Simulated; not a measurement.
# O8S2Ni2, PBE: a self-consistent calculation at fixed positions

Program: an electronic-structure code (development build), plane waves with its own PAW datasets. The cell matches entry 2310561 of the Crystallography Open Database, at 1.023 times its volume per atom.

## Input

Lengths are in Å, energies in eV and positions fractional. Keys for the starting density, mixing and convergence are left out.

```yaml
crystal:
  lattice:
    - [2.59702718, 3.95070555, 0.0]
    - [2.59702718, -3.95070555, 0.0]
    - [0.0, 0.0, -6.38601678]
  atoms:
    - { symbol: O, position: [0.25, 0.75, 0.95] }
    - { symbol: O, position: [0.75, 0.25, 0.45] }
    - { symbol: O, position: [0.75, 0.25, 0.05] }
    - { symbol: O, position: [0.25, 0.75, 0.55] }
    - { symbol: S, position: [0.36, 0.64, 0.75] }
    - { symbol: S, position: [0.64, 0.36, 0.25] }
    - { symbol: Ni, position: [0.0, 0.0, 0.0] }
    - { symbol: Ni, position: [0.0, 0.0, 0.5] }
    - { symbol: O, position: [0.73, 0.77, 0.75] }
    - { symbol: O, position: [0.27, 0.23, 0.25] }
    - { symbol: O, position: [0.77, 0.73, 0.25] }
    - { symbol: O, position: [0.23, 0.27, 0.75] }
kpoints:
  mp_grid: { grid: [4, 4, 3], shift: [0.0, 0.0, 0.0] }
magnetization:
  spin_polarized: true
scf:
  occupations: { method: fermi_dirac, width: 0.0104 }
hamiltonian:
  pseudopotentials: { kind: paw }
  xc: pbe
basis:
  ecutwfc: 420
```

## Result

- Free energy: -18015.3073 eV per cell, -1501.2756 eV per atom (its zero depends on the PAW datasets)
- Energy extrapolated to zero smearing: -18015.3073 eV per cell
- Valence electrons: 96
- k-points at the start of the run: 26 (the crystal's symmetry wasn't imposed)
- Spin: collinear
- Total spin moment of the cell: about 0.0 μB

Electrons near each atom are the smooth valence density's integral over a sphere (radii in Å: O 0.95, S 1.32, Ni 1.38). The spheres may overlap, only waves up to 11 Å⁻¹ are summed, and the values aren't ionic charges. The spin moments are the program's own, from other spheres that don't overlap.

| Atom | Electrons | Spin moment, μB |
|---|---|---|
| O 1 | 5.83 | -0.02 |
| O 2 | 5.83 | 0.02 |
| O 3 | 5.83 | -0.02 |
| O 4 | 5.83 | 0.02 |
| S 5 | 8.39 | 0.00 |
| S 6 | 8.39 | 0.00 |
| Ni 7 | 17.64 | -1.54 |
| Ni 8 | 17.64 | 1.54 |
| O 9 | 5.79 | 0.00 |
| O 10 | 5.79 | 0.00 |
| O 11 | 5.79 | 0.00 |
| O 12 | 5.79 | 0.00 |

Long-wave Fourier components of the smooth valence density, as its integral over the cell times exp(-iG·r), in electrons:

| h k l | d, Å | Re | Im |
|---|---|---|---|
| 0 1 0 | 4.340 | 26.0 | 0.00 |
| 1 0 0 | 4.340 | 26.0 | 0.00 |
| 1 -1 0 | 3.951 | 27.6 | 0.00 |
| 1 0 1 | 3.590 | 10.5 | 0.00 |
| 1 0 -1 | 3.590 | -10.5 | 0.00 |
| 0 1 1 | 3.590 | -10.5 | 0.00 |
| 0 1 -1 | 3.590 | 10.5 | 0.00 |
| 1 -1 1 | 3.360 | -9.80 | 0.00 |
| 1 -1 -1 | 3.360 | 9.80 | 0.00 |
| 0 0 2 | 3.193 | 19.2 | 0.00 |
| 1 1 0 | 2.597 | 28.1 | 0.00 |
| 1 0 2 | 2.572 | 27.0 | 0.00 |
| 1 0 -2 | 2.572 | 27.0 | 0.00 |
| 0 1 2 | 2.572 | 27.0 | 0.00 |

This state isn't known to be the ground state.
